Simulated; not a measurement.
# TiPd3, a composed functional: a self-consistent calculation at fixed positions

Program: an electronic-structure code (development build), plane waves with its own PAW datasets. The cell is a known structure type with other elements put in, at an estimated volume. It was generated, and needn't be a real material.

## Input

Lengths are in Å, energies in eV and positions fractional. Keys for the starting density, mixing and convergence are left out.

```yaml
crystal:
  lattice:
    - [0.0, 3.57077975, 0.0]
    - [3.57077975, 0.0, 0.0]
    - [1.78538938, 1.78538938, -4.11549063]
  atoms:
    - { symbol: Ti, position: [0.0, 0.0, 0.0], spin: 1.0 }
    - { symbol: Pd, position: [0.5, 0.5, 0.0], spin: 1.0 }
    - { symbol: Pd, position: [0.75, 0.25, 0.5], spin: 1.0 }
    - { symbol: Pd, position: [0.25, 0.75, 0.5], spin: 1.0 }
kpoints:
  mp_grid: { grid: [3, 3, 3], shift: [0, 0, 0] }
magnetization:
  spin_polarized: true
scf:
  occupations: { method: cold, width: 0.0384 }
hamiltonian:
  pseudopotentials: { kind: paw }
  xc:
    exchange: pbe
    correlation: pbe
    exx: { coeff: 0.211, omega: 0.231 }
basis:
  ecutwfc: 420
```

## Result

The hybrid ran on the mesh above. Its free energy and density were then corrected to a 6×6×5 mesh, by adding the change that a PBE run showed between the two meshes.

- Free energy: -23425.5278 eV per cell, -5856.3820 eV per atom (its zero depends on the PAW datasets)
- Valence electrons: 66
- k-points at the start of the run: 6
- Spin: collinear, with every site's spin moment under 0.01 μB

Electrons near each atom are the smooth valence density's integral over a sphere (radii in Å: Ti 1.40, Pd 1.40). The spheres may overlap, only waves up to 11 Å⁻¹ are summed, and the values aren't ionic charges.

| Atom | Electrons |
|---|---|
| Ti 1 | 11.19 |
| Pd 2 | 17.80 |
| Pd 3 | 17.82 |
| Pd 4 | 17.82 |

Long-wave Fourier components of the smooth valence density, as the integral over the cell of the density times exp(-iG·r), in electrons:

| h k l | d, Å | Re | Im |
|---|---|---|---|
| 0 0 1 | 4.115 | -5.33 | 0.00 |
| 0 1 0 | 3.276 | -4.73 | 0.00 |
| 0 1 1 | 3.276 | -4.73 | 0.00 |
| 1 0 0 | 3.276 | -4.73 | 0.00 |
| 1 0 1 | 3.276 | -4.73 | 0.00 |
| 1 1 1 | 2.525 | -3.74 | 0.00 |
| 1 -1 0 | 2.525 | -3.74 | 0.00 |
| 0 1 2 | 2.176 | -3.11 | 0.00 |
| 0 1 -1 | 2.176 | -3.11 | 0.00 |
| 1 0 2 | 2.176 | -3.11 | 0.00 |
| 1 0 -1 | 2.176 | -3.11 | 0.00 |
| 1 -1 1 | 2.152 | 29.8 | 0.00 |
| 1 1 0 | 2.152 | 29.8 | 0.00 |
| 1 1 2 | 2.152 | 29.8 | 0.00 |

This state isn't known to be the ground state.
